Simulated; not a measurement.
# Pt4Gd2Sn2, revPBE +U: a self-consistent calculation at fixed positions

Program: an electronic-structure code (development build), plane waves with its own PAW datasets. The cell is strained, with displaced atoms. It was generated, and needn't be a real material.

## Input

Lengths are in Å, energies in eV and positions fractional. Keys for the starting density, mixing and convergence are left out.

```yaml
crystal:
  lattice:
    - [2.269442, 3.908898, 0.014416]
    - [-2.270126, 3.909292, -0.001004]
    - [0.03085, 0.015492, 9.046289]
  symmetry: { detect: false, time_reversal: true }
  atoms:
    - { symbol: Pt, position: [0.326272, 0.332699, 0.583538] }
    - { symbol: Pt, position: [0.665638, 0.667054, 0.088438] }
    - { symbol: Pt, position: [0.334787, 0.344024, 0.918049] }
    - { symbol: Pt, position: [0.644538, 0.69437, 0.415173] }
    - { symbol: Gd, position: [0.333685, 0.341566, 0.245168] }
    - { symbol: Gd, position: [0.665265, 0.670341, 0.748845] }
    - { symbol: Sn, position: [0.004382, 0.995318, 0.000165] }
    - { symbol: Sn, position: [0.996181, 0.001625, 0.497145] }
kpoints:
  mp_grid: { grid: [5, 5, 2], shift: [0.5, 0.5, 0.5] }
magnetization:
  spin_polarized: false
scf:
  occupations: { method: gaussian, width: 0.0396 }
hamiltonian:
  pseudopotentials: { kind: paw }
  xc: revpbe
  hubbard:
    projectors: all-electron-ortho-atomic
    sites: [{ species: Pt, l: d, u_eff: 3.69 }]
basis:
  ecutwfc: 420
```

## Result

- Free energy: -80858.0446 eV per cell, -10107.2556 eV per atom (its zero depends on the PAW datasets)
- Energy extrapolated to zero smearing: -80858.0383 eV per cell
- Valence electrons: 136
- k-points at the start of the run: 25
- Spin: not polarised

Electrons near each atom are the smooth valence density's integral over a sphere (radii in Å: Pt 1.40, Gd 1.40, Sn 1.40). The spheres may overlap, only waves up to 11 Å⁻¹ are summed, and the values aren't ionic charges.

| Atom | Electrons |
|---|---|
| Pt 1 | 17.17 |
| Pt 2 | 17.18 |
| Pt 3 | 17.18 |
| Pt 4 | 17.18 |
| Gd 5 | 15.88 |
| Gd 6 | 15.86 |
| Sn 7 | 12.41 |
| Sn 8 | 12.41 |

Eigenvalues of the Hubbard occupation matrices (for one spin):

- Pt 1 5d: 0.90 0.91 0.93 0.94 0.94
- Pt 2 5d: 0.90 0.90 0.92 0.94 0.94
- Pt 3 5d: 0.91 0.91 0.92 0.93 0.94
- Pt 4 5d: 0.90 0.91 0.92 0.94 0.94

Long-wave Fourier components of the smooth valence density, as the integral over the cell of the density times exp(-iG·r), in electrons:

| h k l | d, Å | Re | Im |
|---|---|---|---|
| 0 0 1 | 9.046 | 0.27 | -0.96 |
| 0 0 2 | 4.523 | 21.7 | -1.13 |
| 0 1 0 | 3.926 | -18.7 | 2.13 |
| 1 0 0 | 3.925 | -21.1 | -1.39 |
| 1 1 0 | 3.909 | -19.3 | 0.93 |
| 1 0 1 | 3.611 | 1.64 | 1.04 |
| 0 1 -1 | 3.607 | -4.34 | -0.06 |
| 0 1 1 | 3.596 | -0.64 | -1.09 |
| 1 1 1 | 3.593 | 0.38 | 0.62 |
| 1 0 -1 | 3.591 | -0.45 | -0.96 |
| 1 1 -1 | 3.584 | 2.60 | 1.23 |
| 0 0 3 | 3.015 | -1.14 | -0.45 |
| 1 0 2 | 2.976 | 15.8 | -1.98 |
| 0 1 -2 | 2.971 | 18.1 | -2.26 |

This state isn't known to be the ground state. Spin polarisation was switched off, and a magnetic state may lie much lower.
